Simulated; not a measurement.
# Nb2Te8, r2SCANh: a self-consistent calculation at fixed positions

Program: an electronic-structure code (development build), plane waves with its own PAW datasets. The cell is strained, with displaced atoms. It was generated, and needn't be a real material.

## Input

Lengths are in Å, energies in eV and positions fractional. Keys for the starting density, mixing and convergence are left out.

```yaml
crystal:
  lattice:
    - [6.575102, -0.003616, 0.081691]
    - [-0.003616, 6.76086, -4.5e-05]
    - [0.085383, -4.7e-05, 6.8126]
  atoms:
    - { symbol: Nb, position: [0.009303, 0.99587, 0.241252] }
    - { symbol: Nb, position: [0.011547, 0.975897, 0.755504] }
    - { symbol: Te, position: [0.142307, 0.325651, 0.990808] }
    - { symbol: Te, position: [0.678645, 0.143401, 0.032534] }
    - { symbol: Te, position: [0.867813, 0.714779, 0.986469] }
    - { symbol: Te, position: [0.337123, 0.83846, 0.02959] }
    - { symbol: Te, position: [0.846457, 0.322862, 0.494508] }
    - { symbol: Te, position: [0.320489, 0.149212, 0.51699] }
    - { symbol: Te, position: [0.129984, 0.657951, 0.518051] }
    - { symbol: Te, position: [0.654106, 0.857569, 0.497131] }
kpoints:
  mp_grid: { grid: [2, 2, 2], shift: [0, 0, 0] }
magnetization:
  spin_polarized: false
scf:
  occupations: { method: fermi_dirac }
hamiltonian:
  pseudopotentials: { kind: paw }
  xc: r2scanh
basis:
  ecutwfc: 500
```

## Result

The hybrid ran on the mesh above. Its free energy and density were then corrected to a 3×3×3 mesh, by adding the change that an r2SCAN run showed between the two meshes.

- Free energy: -65087.2364 eV per cell, -6508.7236 eV per atom (its zero depends on the PAW datasets)
- Valence electrons: 154
- k-points at the start of the run: 8
- Spin: not polarised

Electrons near each atom are the smooth valence density's integral over a sphere (radii in Å: Nb 1.40, Te 1.40). The spheres may overlap, only waves up to 11 Å⁻¹ are summed, and the values aren't ionic charges.

| Atom | Electrons |
|---|---|
| Nb 1 | 11.23 |
| Nb 2 | 11.28 |
| Te 3 | 14.05 |
| Te 4 | 14.05 |
| Te 5 | 14.22 |
| Te 6 | 14.08 |
| Te 7 | 14.03 |
| Te 8 | 14.07 |
| Te 9 | 14.08 |
| Te 10 | 14.03 |

Long-wave Fourier components of the smooth valence density, as its integral over the cell times exp(-iG·r), in electrons:

| h k l | d, Å | Re | Im |
|---|---|---|---|
| 0 0 1 | 6.811 | 0.62 | -1.09 |
| 0 1 0 | 6.761 | 32.1 | 2.91 |
| 1 0 0 | 6.574 | 30.6 | -1.21 |
| 0 1 1 | 4.798 | 1.74 | -0.38 |
| 0 1 -1 | 4.798 | 5.66 | 6.43 |
| 1 0 1 | 4.790 | 5.25 | 3.40 |
| 1 -1 0 | 4.716 | -8.47 | 1.51 |
| 1 1 0 | 4.710 | -8.37 | 3.99 |
| 1 0 -1 | 4.672 | -0.76 | -4.07 |
| 1 -1 1 | 3.910 | 6.99 | 7.27 |
| 1 1 1 | 3.907 | 1.50 | -0.67 |
| 1 -1 -1 | 3.845 | 0.16 | -1.89 |
| 1 1 -1 | 3.842 | 6.35 | 7.82 |
| 0 0 2 | 3.405 | 65.1 | -8.66 |

This state isn't known to be the ground state.
